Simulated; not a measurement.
# S4Na6Au2, PBE: a self-consistent calculation at fixed positions

Program: an electronic-structure code (development build), plane waves with its own PAW datasets. The cell is strained, with displaced atoms. It was generated, and needn't be a real material.

## Input

Lengths are in Å, energies in eV and positions fractional. Keys for the starting density, mixing and convergence are left out.

```yaml
crystal:
  lattice:
    - [3.651139, 2.175222, 5.418696]
    - [-3.668754, 2.21905, 5.413422]
    - [0.029149, -4.36519, 5.404543]
  atoms:
    - { symbol: S, position: [0.146663, 0.146651, 0.123479] }
    - { symbol: S, position: [0.373583, 0.34359, 0.362863] }
    - { symbol: S, position: [0.854964, 0.853263, 0.871962] }
    - { symbol: S, position: [0.642745, 0.647224, 0.637844] }
    - { symbol: Na, position: [0.968626, 0.536039, 0.249748] }
    - { symbol: Na, position: [0.262057, 0.975817, 0.508944] }
    - { symbol: Na, position: [0.517878, 0.262731, 0.986277] }
    - { symbol: Na, position: [0.026797, 0.47773, 0.754522] }
    - { symbol: Na, position: [0.741111, 0.032597, 0.461174] }
    - { symbol: Na, position: [0.442189, 0.758303, 0.036552] }
    - { symbol: Au, position: [0.001153, 0.009622, 0.997157] }
    - { symbol: Au, position: [0.496115, 0.496886, 0.503235] }
kpoints:
  mp_grid: { grid: [3, 3, 3], shift: [0.0, 0.0, 0.5] }
magnetization:
  spin_polarized: false
scf:
  occupations: { method: fermi_dirac }
  lower_state_search: "off"
hamiltonian:
  pseudopotentials: { kind: paw }
  xc: pbe
basis:
  ecutwfc: 420
```

## Result

- Free energy: -38835.8395 eV per cell, -3236.3200 eV per atom (its zero depends on the PAW datasets)
- Energy extrapolated to zero smearing: -38835.8395 eV per cell
- Valence electrons: 116
- k-points at the start of the run: 14
- Spin: not polarised

Electrons near each atom are the smooth valence density's integral over a sphere (radii in Å: S 1.32, Na 1.40, Au 1.40). The spheres may overlap, only waves up to 11 Å⁻¹ are summed, and the values aren't ionic charges.

| Atom | Electrons |
|---|---|
| S 1 | 5.53 |
| S 2 | 5.50 |
| S 3 | 5.40 |
| S 4 | 5.41 |
| Na 5 | 8.33 |
| Na 6 | 8.34 |
| Na 7 | 8.37 |
| Na 8 | 8.37 |
| Na 9 | 8.36 |
| Na 10 | 8.35 |
| Au 11 | 18.09 |
| Au 12 | 18.03 |

Long-wave Fourier components of the smooth valence density, as the integral over the cell of the density times exp(-iG·r), in electrons:

| h k l | d, Å | Re | Im |
|---|---|---|---|
| 0 0 1 | 6.076 | 0.82 | -1.87 |
| 0 1 0 | 5.975 | 0.05 | -1.21 |
| 1 0 0 | 5.928 | -1.30 | -1.92 |
| 1 1 1 | 5.412 | 1.97 | -1.45 |
| 1 1 0 | 5.112 | 17.1 | 0.30 |
| 1 0 1 | 5.037 | 20.0 | -0.26 |
| 0 1 1 | 5.000 | 17.2 | -2.26 |
| 0 1 -1 | 3.775 | 23.3 | 1.32 |
| 1 0 -1 | 3.736 | 25.2 | -2.77 |
| 1 -1 0 | 3.660 | 21.2 | -1.26 |
| 1 1 2 | 3.447 | 24.0 | -1.48 |
| 1 2 1 | 3.432 | 23.5 | -1.93 |
| 2 1 1 | 3.426 | 20.3 | 0.58 |
| 1 1 -1 | 3.218 | 1.09 | -0.67 |

This state isn't known to be the ground state.
